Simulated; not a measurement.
# KCu2Se2, a composed functional: a self-consistent calculation at fixed positions

Program: an electronic-structure code (development build), plane waves with its own PAW datasets. The cell is strained, with displaced atoms. It was generated, and needn't be a real material.

## Input

Lengths are in Å, energies in eV and positions fractional. Keys for the starting density, mixing and convergence are left out.

```yaml
crystal:
  lattice:
    - [-2.77665, 2.721717, 0.023507]
    - [2.77265, 0.052461, 6.662777]
    - [2.820412, 2.765263, 0.002055]
  atoms:
    - { symbol: K, position: [0.503745, 0.989968, 0.499059] }
    - { symbol: Cu, position: [0.245968, 0.498474, 0.290523], spin: 1.0 }
    - { symbol: Cu, position: [0.739141, 0.505633, 0.769978], spin: 1.0 }
    - { symbol: Se, position: [0.1809, 0.308875, 0.872758] }
    - { symbol: Se, position: [0.870409, 0.712726, 0.148544] }
kpoints:
  mp_grid: { grid: [5, 3, 5], shift: [0, 0, 0] }
magnetization:
  spin_polarized: true
scf:
  occupations: { method: fermi_dirac }
hamiltonian:
  pseudopotentials: { kind: paw }
  xc: { exchange: pbe, correlation: pbe, exx: { coeff: 0.334 } }
basis:
  ecutwfc: 420
```

## Result

- Free energy: -25731.9204 eV per cell, -5146.3841 eV per atom (its zero depends on the PAW datasets)
- Energy extrapolated to zero smearing: -25731.9158 eV per cell
- Valence electrons: 79
- k-points at the start of the run: 38
- Spin: collinear, with every site's spin moment under 0.01 μB

Electrons near each atom are the smooth valence density's integral over a sphere (radii in Å: K 1.40, Cu 1.40, Se 1.40). The spheres may overlap, only waves up to 11 Å⁻¹ are summed, and the values aren't ionic charges.

| Atom | Electrons |
|---|---|
| K 1 | 7.86 |
| Cu 2 | 18.84 |
| Cu 3 | 18.87 |
| Se 4 | 15.25 |
| Se 5 | 15.19 |

Long-wave Fourier components of the smooth valence density, as its integral over the cell times exp(-iG·r), in electrons:

| h k l | d, Å | Re | Im |
|---|---|---|---|
| 0 1 0 | 6.673 | -36.7 | 1.56 |
| 0 1 1 | 3.788 | 8.53 | -2.47 |
| 0 0 1 | 3.785 | 8.05 | -0.74 |
| 1 0 0 | 3.744 | 7.04 | -2.11 |
| 1 -1 0 | 3.720 | 10.8 | -0.85 |
| 0 2 0 | 3.337 | 17.0 | 2.51 |
| 0 2 1 | 2.955 | -25.8 | 3.65 |
| 0 1 -1 | 2.952 | -22.2 | 0.19 |
| 1 1 0 | 2.945 | -25.0 | 4.47 |
| 1 -2 0 | 2.910 | -26.6 | 1.09 |
| 1 -1 -1 | 2.798 | -1.93 | -8.01 |
| 1 0 1 | 2.743 | -3.16 | -0.71 |
| 1 0 -1 | 2.588 | 25.6 | 6.76 |
| 1 -2 -1 | 2.573 | 24.1 | 6.14 |

This state isn't known to be the ground state.
